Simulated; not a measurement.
# GdPd3B, r2SCANh: a self-consistent calculation at fixed positions

Program: an electronic-structure code (development build), plane waves with its own PAW datasets. The cell matches entry 1511166 of the Crystallography Open Database, at 1.025 times its volume per atom.

## Input

Lengths are in Å, energies in eV and positions fractional. Keys for the starting density, mixing and convergence are left out.

```yaml
crystal:
  lattice:
    - [4.17995, 0.0, 0.0]
    - [0.0, 4.17995, 0.0]
    - [0.0, 0.0, 4.17995]
  atoms:
    - { symbol: Gd, position: [0.0, 0.0, 0.0] }
    - { symbol: Pd, position: [0.0, 0.5, 0.5] }
    - { symbol: Pd, position: [0.5, 0.0, 0.5] }
    - { symbol: Pd, position: [0.5, 0.5, 0.0] }
    - { symbol: B, position: [0.5, 0.5, 0.5] }
kpoints:
  mp_grid: { grid: [3, 3, 3], shift: [0, 0, 0] }
magnetization:
  spin_polarized: false
scf:
  occupations: { method: fermi_dirac }
hamiltonian:
  pseudopotentials: { kind: paw }
  xc: r2scanh
basis:
  ecutwfc: 500
```

## Result

The hybrid ran on the mesh above. Its free energy and density were then corrected to a 4×4×4 mesh, by adding the change that an r2SCAN run showed between the two meshes.

- Free energy: -30451.6706 eV per cell, -6090.3341 eV per atom (its zero depends on the PAW datasets)
- Valence electrons: 75
- Spin: not polarised

Electrons near each atom are the smooth valence density's integral over a sphere (radii in Å: Gd 1.40, Pd 1.40, B 1.15). The spheres may overlap, only waves up to 11 Å⁻¹ are summed, and the values aren't ionic charges.

| Atom | Electrons |
|---|---|
| Gd 1 | 16.01 |
| Pd 2 | 17.67 |
| Pd 3 | 17.67 |
| Pd 4 | 17.67 |
| B 5 | 3.33 |

Long-wave Fourier components of the smooth valence density, as its integral over the cell times exp(-iG·r), in electrons:

| h k l | d, Å | Re | Im |
|---|---|---|---|
| 0 0 1 | 4.180 | -2.98 | 0.00 |
| 0 1 0 | 4.180 | -2.98 | 0.00 |
| 1 0 0 | 4.180 | -2.98 | 0.00 |
| 0 1 1 | 2.956 | 0.21 | 0.00 |
| 0 1 -1 | 2.956 | 0.21 | 0.00 |
| 1 0 1 | 2.956 | 0.21 | 0.00 |
| 1 0 -1 | 2.956 | 0.21 | 0.00 |
| 1 1 0 | 2.956 | 0.21 | 0.00 |
| 1 -1 0 | 2.956 | 0.21 | 0.00 |
| 1 1 1 | 2.413 | 36.1 | 0.00 |
| 1 1 -1 | 2.413 | 36.1 | 0.00 |
| 1 -1 1 | 2.413 | 36.1 | 0.00 |
| 1 -1 -1 | 2.413 | 36.1 | 0.00 |
| 0 0 2 | 2.090 | 31.3 | 0.00 |

This state isn't known to be the ground state.
